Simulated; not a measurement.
# BaLu2Sn2, a composed functional: a self-consistent calculation at fixed positions

Program: an electronic-structure code (development build), plane waves with its own PAW datasets. The cell is a known structure type with other elements put in, at an estimated volume. It was generated, and needn't be a real material.

## Input

Lengths are in Å, energies in eV and positions fractional. Keys for the starting density, mixing and convergence are left out.

```yaml
crystal:
  lattice:
    - [0.0, 4.871951, 0.0]
    - [4.871951, 0.0, 0.0]
    - [2.435975, 2.435975, -5.748091]
  atoms:
    - { symbol: Ba, position: [0.0, 0.0, 0.0] }
    - { symbol: Lu, position: [0.75, 0.25, 0.5] }
    - { symbol: Lu, position: [0.25, 0.75, 0.5] }
    - { symbol: Sn, position: [0.376, 0.376, 0.248] }
    - { symbol: Sn, position: [0.624, 0.624, 0.752] }
kpoints:
  mp_grid: { grid: [2, 2, 2], shift: [0, 0, 0] }
magnetization:
  spin_polarized: false
scf:
  occupations: { method: fermi_dirac }
hamiltonian:
  pseudopotentials: { kind: paw }
  xc: { exchange: pbe, correlation: pbe, exx: { coeff: 0.092 } }
basis:
  ecutwfc: 420
```

## Result

The hybrid ran on the mesh above. Its free energy and density were then corrected to a 4×4×3 mesh, by adding the change that a PBE run showed between the two meshes.

- Free energy: -47466.0994 eV per cell, -9493.2199 eV per atom (its zero depends on the PAW datasets)
- Valence electrons: 88
- k-points at the start of the run: 4
- Spin: not polarised

Electrons near each atom are the smooth valence density's integral over a sphere (radii in Å: Ba 1.40, Lu 1.40, Sn 1.40). The spheres may overlap, only waves up to 11 Å⁻¹ are summed, and the values aren't ionic charges.

| Atom | Electrons |
|---|---|
| Ba 1 | 7.42 |
| Lu 2 | 23.03 |
| Lu 3 | 23.03 |
| Sn 4 | 12.62 |
| Sn 5 | 12.62 |

Long-wave Fourier components of the smooth valence density, as its integral over the cell times exp(-iG·r), in electrons:

| h k l | d, Å | Re | Im |
|---|---|---|---|
| 0 0 1 | 5.748 | -36.8 | 0.00 |
| 0 1 0 | 4.486 | -9.45 | 0.00 |
| 0 1 1 | 4.486 | -9.45 | 0.00 |
| 1 0 0 | 4.486 | -9.45 | 0.00 |
| 1 0 1 | 4.486 | -9.45 | 0.00 |
| 1 1 1 | 3.445 | -14.3 | 0.00 |
| 1 -1 0 | 3.445 | -14.3 | 0.00 |
| 0 1 2 | 3.012 | 14.9 | 0.00 |
| 0 1 -1 | 3.012 | 14.9 | 0.00 |
| 1 0 2 | 3.012 | 14.9 | 0.00 |
| 1 0 -1 | 3.012 | 14.9 | 0.00 |
| 1 1 0 | 2.955 | 37.5 | 0.00 |
| 1 1 2 | 2.955 | 37.5 | 0.00 |
| 1 -1 1 | 2.955 | 37.5 | 0.00 |

This state isn't known to be the ground state.
